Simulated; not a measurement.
# Tl2Ga2Br4, a composed functional: a self-consistent calculation at fixed positions

Program: an electronic-structure code (development build), plane waves with its own PAW datasets. The cell is a known structure type with other elements put in, at an estimated volume. It was generated, and needn't be a real material.

## Input

Lengths are in Å, energies in eV and positions fractional. Keys for the starting density, mixing and convergence are left out.

```yaml
crystal:
  lattice:
    - [0.0, 0.0, 6.7257]
    - [4.220201, -4.220201, 3.36285]
    - [4.220201, 4.220201, -3.36285]
  atoms:
    - { symbol: Tl, position: [0.25, 0.0, 0.0] }
    - { symbol: Tl, position: [0.75, 0.0, 0.0] }
    - { symbol: Ga, position: [0.75, 0.5, 0.5] }
    - { symbol: Ga, position: [0.25, 0.5, 0.5] }
    - { symbol: Br, position: [0.657, 0.5, 0.814] }
    - { symbol: Br, position: [0.157, 0.186, 0.5] }
    - { symbol: Br, position: [0.343, 0.5, 0.186] }
    - { symbol: Br, position: [0.843, 0.814, 0.5] }
kpoints:
  mp_grid: { grid: [4, 3, 3], shift: [0.5, 0.5, 0.5] }
magnetization:
  spin_polarized: false
scf:
  occupations: { method: methfessel_paxton, width: 0.0258 }
  lower_state_search: "off"
hamiltonian:
  pseudopotentials: { kind: paw }
  xc: { exchange: r2scan, correlation: pbe }
basis:
  ecutwfc: 500
```

## Result

- Free energy: -41664.3421 eV per cell, -5208.0428 eV per atom (its zero depends on the PAW datasets)
- Energy extrapolated to zero smearing: -41664.3417 eV per cell
- Valence electrons: 80
- k-points at the start of the run: 12
- Spin: not polarised

Electrons near each atom are the smooth valence density's integral over a sphere (radii in Å: Tl 1.40, Ga 1.40, Br 1.40). The spheres may overlap, only waves up to 11 Å⁻¹ are summed, and the values aren't ionic charges.

| Atom | Electrons |
|---|---|
| Tl 1 | 11.18 |
| Tl 2 | 11.18 |
| Ga 3 | 12.00 |
| Ga 4 | 12.00 |
| Br 5 | 6.20 |
| Br 6 | 6.20 |
| Br 7 | 6.20 |
| Br 8 | 6.20 |

Long-wave Fourier components of the smooth valence density, as its integral over the cell times exp(-iG·r), in electrons:

| h k l | d, Å | Re | Im |
|---|---|---|---|
| 0 0 1 | 5.968 | -8.42 | 0.00 |
| 0 1 0 | 5.968 | -8.42 | 0.00 |
| 0 1 1 | 4.220 | 32.2 | 0.00 |
| 0 1 -1 | 4.220 | 32.2 | 0.00 |
| 2 1 -1 | 3.363 | -20.6 | 0.00 |
| 1 0 1 | 3.292 | -10.3 | 0.00 |
| 1 0 -2 | 3.292 | 10.3 | 0.00 |
| 1 1 1 | 3.292 | 10.3 | 0.00 |
| 1 1 -2 | 3.292 | -10.3 | 0.00 |
| 1 2 0 | 3.292 | -10.3 | 0.00 |
| 1 2 -1 | 3.292 | 10.3 | 0.00 |
| 1 -1 0 | 3.292 | 10.3 | 0.00 |
| 1 -1 -1 | 3.292 | -10.3 | 0.00 |
| 0 0 2 | 2.984 | 33.8 | 0.00 |

This state isn't known to be the ground state.
